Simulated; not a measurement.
# BeMg, PBE: a self-consistent calculation at fixed positions

Program: an electronic-structure code (development build), plane waves with its own PAW datasets. The cell is a known structure type with other elements put in, at an estimated volume. It was generated, and needn't be a real material.

## Input

Lengths are in Å, energies in eV and positions fractional. Keys for the starting density, mixing and convergence are left out.

```yaml
crystal:
  lattice:
    - [3.061962, 0.0, 0.0]
    - [0.0, 3.061962, 0.0]
    - [0.0, 0.0, 3.061962]
  atoms:
    - { symbol: Be, position: [0.0, 0.0, 0.0] }
    - { symbol: Mg, position: [0.5, 0.5, 0.5] }
kpoints:
  mp_grid: { grid: [6, 6, 6], shift: [0.0, 0.0, 0.0] }
magnetization:
  spin_polarized: false
scf:
  occupations: { method: fermi_dirac }
  lower_state_search: "off"
hamiltonian:
  pseudopotentials: { kind: paw }
  xc: pbe
basis:
  ecutwfc: 420
```

## Result

- Free energy: -2015.8218 eV per cell, -1007.9109 eV per atom (its zero depends on the PAW datasets)
- Energy extrapolated to zero smearing: -2015.8093 eV per cell
- Valence electrons: 12
- k-points at the start of the run: 20
- Spin: not polarised

Electrons near each atom are the smooth valence density's integral over a sphere (radii in Å: Be 1.31, Mg 1.40). The spheres may overlap, only waves up to 11 Å⁻¹ are summed, and the values aren't ionic charges.

| Atom | Electrons |
|---|---|
| Be 1 | 1.68 |
| Mg 2 | 9.11 |

Long-wave Fourier components of the smooth valence density, as its integral over the cell times exp(-iG·r), in electrons:

| h k l | d, Å | Re | Im |
|---|---|---|---|
| 0 0 1 | 3.062 | -6.58 | 0.00 |
| 0 1 0 | 3.062 | -6.58 | 0.00 |
| 1 0 0 | 3.062 | -6.58 | 0.00 |
| 0 1 1 | 2.165 | 6.07 | 0.00 |
| 0 1 -1 | 2.165 | 6.07 | 0.00 |
| 1 0 1 | 2.165 | 6.07 | 0.00 |
| 1 0 -1 | 2.165 | 6.07 | 0.00 |
| 1 1 0 | 2.165 | 6.07 | 0.00 |
| 1 -1 0 | 2.165 | 6.07 | 0.00 |
| 1 1 1 | 1.768 | -5.37 | 0.00 |
| 1 1 -1 | 1.768 | -5.37 | 0.00 |
| 1 -1 1 | 1.768 | -5.37 | 0.00 |
| 1 -1 -1 | 1.768 | -5.37 | 0.00 |
| 0 0 2 | 1.531 | 4.65 | 0.00 |

This state isn't known to be the ground state.
